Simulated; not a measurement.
# AgTi, PBE: a self-consistent calculation at fixed positions

Program: an electronic-structure code (development build), plane waves with its own PAW datasets. The cell is a known structure type with other elements put in, then strained and with its atoms displaced. It was generated, and needn't be a real material.

## Input

Lengths are in Å, energies in eV and positions fractional. Keys for the starting density, mixing and convergence are left out.

```yaml
crystal:
  lattice:
    - [3.276067, -0.017737, -0.039716]
    - [-0.017737, 3.11322, -0.050663]
    - [-0.039716, -0.050663, 3.224749]
  atoms:
    - { symbol: Ag, position: [0.066085, 0.981394, 0.036987] }
    - { symbol: Ti, position: [0.448425, 0.46101, 0.44077] }
kpoints:
  mp_grid: { grid: [6, 6, 6], shift: [0.0, 0.0, 0.0] }
magnetization:
  spin_polarized: false
scf:
  occupations: { method: fermi_dirac }
  lower_state_search: "off"
hamiltonian:
  pseudopotentials: { kind: paw }
  xc: pbe
basis:
  ecutwfc: 420
```

## Result

- Free energy: -10089.0881 eV per cell, -5044.5440 eV per atom (its zero depends on the PAW datasets)
- Energy extrapolated to zero smearing: -10089.0394 eV per cell
- Valence electrons: 31
- k-points at the start of the run: 112
- Spin: not polarised

Electrons near each atom are the smooth valence density's integral over a sphere (radii in Å: Ag 1.40, Ti 1.40). The spheres may overlap, only waves up to 11 Å⁻¹ are summed, and the values aren't ionic charges.

| Atom | Electrons |
|---|---|
| Ag 1 | 18.47 |
| Ti 2 | 11.09 |

Long-wave Fourier components of the smooth valence density, as its integral over the cell times exp(-iG·r), in electrons:

| h k l | d, Å | Re | Im |
|---|---|---|---|
| 1 0 0 | 3.275 | 4.86 | -7.93 |
| 0 0 1 | 3.223 | 5.72 | -5.89 |
| 0 1 0 | 3.112 | 5.58 | -0.32 |
| 1 0 -1 | 2.326 | 15.5 | -2.09 |
| 0 1 -1 | 2.276 | 14.7 | 2.62 |
| 1 0 1 | 2.269 | 12.0 | -2.30 |
| 1 -1 0 | 2.269 | 13.9 | -4.48 |
| 1 1 0 | 2.243 | 13.8 | 0.15 |
| 0 1 1 | 2.204 | 13.7 | 2.04 |
| 1 1 -1 | 1.877 | 3.15 | -1.38 |
| 1 -1 1 | 1.861 | 1.37 | -7.06 |
| 1 -1 -1 | 1.850 | 2.87 | -0.90 |
| 1 1 1 | 1.807 | 3.60 | -7.00 |
| 2 0 0 | 1.638 | 6.87 | -2.25 |

This state isn't known to be the ground state.
